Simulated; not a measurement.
# Pt4Zn4, PBE: a self-consistent calculation at fixed positions

Program: an electronic-structure code (development build), plane waves with its own PAW datasets. The cell is a slab in vacuum. It was generated, and needn't be a real material.

## Input

Lengths are in Å, energies in eV and positions fractional. Keys for the starting density, mixing and convergence are left out.

```yaml
crystal:
  lattice:
    - [2.928023, 0.0, 0.0]
    - [-0.024215, 2.855639, 0.0]
    - [0.0, 0.0, 24.39127]
  atoms:
    - { symbol: Pt, position: [0.014992, 0.994471, 0.113898] }
    - { symbol: Pt, position: [0.960731, 0.886107, 0.264635] }
    - { symbol: Pt, position: [0.991319, 0.047351, 0.403689] }
    - { symbol: Pt, position: [0.940894, 0.863933, 0.546065] }
    - { symbol: Zn, position: [0.443736, 0.477052, 0.03566] }
    - { symbol: Zn, position: [0.360569, 0.495178, 0.182853] }
    - { symbol: Zn, position: [0.475785, 0.400148, 0.336667] }
    - { symbol: Zn, position: [0.397064, 0.436651, 0.484515] }
kpoints:
  mp_grid: { grid: [6, 6, 1], shift: [0.5, 0.0, 0.0] }
magnetization:
  spin_polarized: false
scf:
  occupations: { method: fermi_dirac }
  lower_state_search: "off"
hamiltonian:
  pseudopotentials: { kind: paw }
  xc: pbe
basis:
  ecutwfc: 420
```

## Result

- Free energy: -63369.7262 eV per cell, -7921.2158 eV per atom (its zero depends on the PAW datasets)
- Energy extrapolated to zero smearing: -63369.6890 eV per cell
- Valence electrons: 120
- k-points at the start of the run: 18
- Spin: not polarised

Electrons near each atom are the smooth valence density's integral over a sphere (radii in Å: Pt 1.40, Zn 1.40). The spheres may overlap, only waves up to 11 Å⁻¹ are summed, and the values aren't ionic charges.

| Atom | Electrons |
|---|---|
| Pt 1 | 17.03 |
| Pt 2 | 16.96 |
| Pt 3 | 17.05 |
| Pt 4 | 16.97 |
| Zn 5 | 11.04 |
| Zn 6 | 11.52 |
| Zn 7 | 11.67 |
| Zn 8 | 11.66 |

Long-wave Fourier components of the smooth valence density, as its integral over the cell times exp(-iG·r), in electrons:

| h k l | d, Å | Re | Im |
|---|---|---|---|
| 0 0 1 | 24.391 | -21.5 | -59.4 |
| 0 0 2 | 12.196 | 14.8 | -8.48 |
| 0 0 3 | 8.130 | -12.8 | -8.99 |
| 0 0 4 | 6.098 | 3.33 | -16.5 |
| 0 0 5 | 4.878 | -7.11 | 6.53 |
| 0 0 6 | 4.065 | -3.38 | -11.1 |
| 0 0 7 | 3.485 | 7.48 | 12.7 |
| 0 0 8 | 3.049 | 4.53 | -17.1 |
| 1 0 0 | 2.928 | 13.4 | -9.60 |
| 1 0 1 | 2.907 | -16.9 | -11.0 |
| 1 0 -1 | 2.907 | -3.07 | 1.17 |
| 0 1 0 | 2.856 | 4.39 | 2.48 |
| 1 0 2 | 2.847 | -6.58 | -7.03 |
| 1 0 -2 | 2.847 | 1.07 | 3.21 |

This state isn't known to be the ground state.
